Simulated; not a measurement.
# O3Sn2K2, a composed functional: a self-consistent calculation at fixed positions

Program: an electronic-structure code (development build), plane waves with its own PAW datasets. The cell is disordered. It was generated, and needn't be a real material.

## Input

Lengths are in Å, energies in eV and positions fractional. Keys for the starting density, mixing and convergence are left out.

```yaml
crystal:
  lattice:
    - [5.599616, -0.057351, -0.690827]
    - [-0.035013, 5.459906, 0.461262]
    - [-0.180189, 0.221599, 5.16944]
  atoms:
    - { symbol: O, position: [0.407884, 0.468144, 0.305507] }
    - { symbol: O, position: [0.391777, 0.800091, 0.61392] }
    - { symbol: O, position: [0.349515, 0.454197, 0.660726] }
    - { symbol: Sn, position: [0.874487, 0.232734, 0.126451] }
    - { symbol: Sn, position: [0.652933, 0.159769, 0.611179] }
    - { symbol: K, position: [0.360946, 0.958558, 0.086897] }
    - { symbol: K, position: [0.910705, 0.68475, 0.472701] }
kpoints:
  mp_grid: { grid: [3, 4, 4], shift: [0.0, 0.0, 0.5] }
magnetization:
  spin_polarized: false
scf:
  occupations: { method: fermi_dirac }
  lower_state_search: "off"
hamiltonian:
  pseudopotentials: { kind: paw }
  xc: { exchange: r2scan, correlation: pbe }
basis:
  ecutwfc: 500
```

## Result

- Free energy: -16858.7050 eV per cell, -2408.3864 eV per atom (its zero depends on the PAW datasets)
- Energy extrapolated to zero smearing: -16858.6304 eV per cell
- Valence electrons: 64
- k-points at the start of the run: 24
- Spin: not polarised

Electrons near each atom are the smooth valence density's integral over a sphere (radii in Å: O 0.95, Sn 1.40, K 1.40). The spheres may overlap, only waves up to 11 Å⁻¹ are summed, and the values aren't ionic charges.

| Atom | Electrons |
|---|---|
| O 1 | 5.36 |
| O 2 | 5.43 |
| O 3 | 5.32 |
| Sn 4 | 12.18 |
| Sn 5 | 12.10 |
| K 6 | 7.90 |
| K 7 | 7.89 |

Long-wave Fourier components of the smooth valence density, as its integral over the cell times exp(-iG·r), in electrons:

| h k l | d, Å | Re | Im |
|---|---|---|---|
| 1 0 0 | 5.572 | -9.24 | 4.87 |
| 0 1 0 | 5.435 | 2.46 | -9.92 |
| 0 0 1 | 5.073 | -10.5 | -2.65 |
| 1 0 -1 | 4.080 | 5.86 | 5.66 |
| 0 1 1 | 3.962 | 4.35 | -5.73 |
| 1 -1 0 | 3.904 | -15.7 | 5.52 |
| 1 1 0 | 3.877 | 10.8 | 4.15 |
| 0 1 -1 | 3.498 | 9.36 | -8.42 |
| 1 0 1 | 3.491 | 7.17 | -10.6 |
| 1 -1 -1 | 3.441 | -2.41 | 7.03 |
| 1 1 -1 | 3.110 | 9.73 | -15.0 |
| 1 1 1 | 3.052 | -6.88 | -17.7 |
| 1 -1 1 | 2.835 | -1.85 | 0.25 |
| 2 0 0 | 2.786 | -0.39 | 21.2 |

This state isn't known to be the ground state.
